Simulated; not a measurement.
# K2H8Al2, r2SCAN: a self-consistent calculation at fixed positions

Program: an electronic-structure code (development build), plane waves with its own PAW datasets. The cell is a slab in vacuum. It was generated, and needn't be a real material.

## Input

Lengths are in Å, energies in eV and positions fractional. Keys for the starting density, mixing and convergence are left out.

```yaml
crystal:
  lattice:
    - [5.337264, 0.0, 0.0]
    - [2.65634, 7.178882, 0.0]
    - [0.0, 0.0, 14.231406]
  atoms:
    - { symbol: K, position: [0.009971, 0.960436, 0.214063] }
    - { symbol: K, position: [0.705405, 0.497763, 0.302663] }
    - { symbol: H, position: [0.760158, 0.947065, 0.02979] }
    - { symbol: H, position: [0.097396, 0.576524, 0.192974] }
    - { symbol: H, position: [0.103473, 0.23146, 0.319429] }
    - { symbol: H, position: [0.25292, 0.707317, 0.356171] }
    - { symbol: H, position: [0.136497, 0.179722, 0.084631] }
    - { symbol: H, position: [0.648553, 0.869739, 0.322829] }
    - { symbol: H, position: [0.649995, 0.215917, 0.169895] }
    - { symbol: H, position: [0.518867, 0.721901, 0.136231] }
    - { symbol: Al, position: [0.583702, 0.791054, 0.02053] }
    - { symbol: Al, position: [0.307528, 0.341345, 0.126547] }
kpoints:
  mp_grid: { grid: [4, 3, 1], shift: [0.0, 0.5, 0.0] }
magnetization:
  spin_polarized: false
scf:
  occupations: { method: cold, width: 0.2415 }
  lower_state_search: "off"
hamiltonian:
  pseudopotentials: { kind: paw }
  xc: r2scan
basis:
  ecutwfc: 500
```

## Result

- Free energy: -4284.8612 eV per cell, -357.0718 eV per atom (its zero depends on the PAW datasets)
- Energy extrapolated to zero smearing: -4284.8561 eV per cell
- Valence electrons: 32
- k-points at the start of the run: 7
- Spin: not polarised

Electrons near each atom are the smooth valence density's integral over a sphere (radii in Å: K 1.40, H 0.66, Al 1.40). The spheres may overlap, only waves up to 11 Å⁻¹ are summed, and the values aren't ionic charges.

| Atom | Electrons |
|---|---|
| K 1 | 7.83 |
| K 2 | 7.83 |
| H 3 | 0.62 |
| H 4 | 0.56 |
| H 5 | 0.55 |
| H 6 | 0.51 |
| H 7 | 0.59 |
| H 8 | 0.48 |
| H 9 | 0.62 |
| H 10 | 0.62 |
| Al 11 | 1.75 |
| Al 12 | 1.66 |

Long-wave Fourier components of the smooth valence density, as its integral over the cell times exp(-iG·r), in electrons:

| h k l | d, Å | Re | Im |
|---|---|---|---|
| 0 0 1 | 14.231 | 5.42 | -24.8 |
| 0 1 0 | 7.179 | 0.37 | 2.73 |
| 0 0 2 | 7.116 | -12.8 | -2.22 |
| 0 1 1 | 6.410 | 5.77 | 1.11 |
| 0 1 -1 | 6.410 | 3.41 | 0.11 |
| 0 1 2 | 5.054 | 0.09 | -6.29 |
| 0 1 -2 | 5.054 | 2.03 | 6.24 |
| 1 0 0 | 5.006 | 3.35 | 5.31 |
| 1 1 0 | 5.000 | 5.96 | -5.19 |
| 0 0 3 | 4.744 | 2.58 | 6.26 |
| 1 0 1 | 4.722 | 4.75 | -5.55 |
| 1 0 -1 | 4.722 | -3.83 | 3.21 |
| 1 1 1 | 4.717 | -5.27 | -4.49 |
| 1 1 -1 | 4.717 | 3.47 | 9.35 |

This state isn't known to be the ground state.
